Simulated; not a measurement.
# Fe2O6La2, r2SCAN: a self-consistent calculation at fixed positions

Program: an electronic-structure code (development build), plane waves with its own PAW datasets. The cell matches entry 1542144 of the Crystallography Open Database, at 1.003 times its volume per atom.

## Input

Lengths are in Å, energies in eV and positions fractional. Keys for the starting density, mixing and convergence are left out.

```yaml
crystal:
  lattice:
    - [3.89434859, 3.89434859, 0.0]
    - [3.89434859, -3.89434859, 0.0]
    - [0.0, 0.0, 3.89434859]
  atoms:
    - { symbol: Fe, position: [0.0, 0.5, 0.5], spin: 4.0 }
    - { symbol: Fe, position: [0.5, 0.0, 0.5], spin: 4.0 }
    - { symbol: O, position: [0.0, 0.5, 0.0], spin: 0.0 }
    - { symbol: O, position: [0.5, 0.0, 0.0], spin: 0.0 }
    - { symbol: O, position: [0.25, 0.75, 0.5], spin: 0.0 }
    - { symbol: O, position: [0.75, 0.25, 0.5], spin: 0.0 }
    - { symbol: O, position: [0.25, 0.25, 0.5], spin: 0.0 }
    - { symbol: O, position: [0.75, 0.75, 0.5], spin: 0.0 }
    - { symbol: La, position: [0.0, 0.0, 0.0], spin: 0.0 }
    - { symbol: La, position: [0.5, 0.5, 0.0], spin: 0.0 }
kpoints:
  mp_grid: { grid: [3, 3, 5], shift: [0.0, 0.0, 0.0] }
magnetization:
  spin_polarized: true
scf:
  occupations: { method: tetrahedron }
hamiltonian:
  pseudopotentials: { kind: paw }
  xc: r2scan
basis:
  ecutwfc: 500
```

## Result

- Free energy: -24924.0021 eV per cell, -2492.4002 eV per atom (its zero depends on the PAW datasets)
- Valence electrons: 90
- k-points at the start of the run: 23 (the crystal's symmetry wasn't imposed)
- Spin: collinear
- Total spin moment of the cell: about 0.0 μB

Electrons near each atom are the smooth valence density's integral over a sphere (radii in Å: Fe 1.40, O 0.95, La 1.40). The spheres may overlap, only waves up to 11 Å⁻¹ are summed, and the values aren't ionic charges. The spin moments are the program's own, from other spheres that don't overlap.

| Atom | Electrons | Spin moment, μB |
|---|---|---|
| Fe 1 | 16.47 | -3.78 |
| Fe 2 | 16.47 | 3.78 |
| O 3 | 5.77 | -0.20 |
| O 4 | 5.77 | 0.20 |
| O 5 | 5.77 | 0.00 |
| O 6 | 5.77 | 0.00 |
| O 7 | 5.77 | 0.00 |
| O 8 | 5.77 | 0.00 |
| La 9 | 8.05 | 0.00 |
| La 10 | 8.05 | 0.00 |

Long-wave Fourier components of the smooth valence density, as the integral over the cell of the density times exp(-iG·r), in electrons:

| h k l | d, Å | Re | Im |
|---|---|---|---|
| 1 1 0 | 3.894 | -24.2 | 0.00 |
| 0 0 1 | 3.894 | -24.2 | 0.00 |
| 1 -1 0 | 3.894 | -24.2 | 0.00 |
| 1 1 1 | 2.754 | 19.5 | 0.00 |
| 1 1 -1 | 2.754 | 19.5 | 0.00 |
| 2 0 0 | 2.754 | 19.5 | 0.00 |
| 0 2 0 | 2.754 | 19.5 | 0.00 |
| 1 -1 1 | 2.754 | 19.5 | 0.00 |
| 1 -1 -1 | 2.754 | 19.5 | 0.00 |
| 2 0 1 | 2.248 | 7.01 | 0.00 |
| 2 0 -1 | 2.248 | 7.01 | 0.00 |
| 0 2 1 | 2.248 | 7.01 | 0.00 |
| 0 2 -1 | 2.248 | 7.01 | 0.00 |
| 2 2 0 | 1.947 | 36.4 | 0.00 |

This state isn't known to be the ground state.
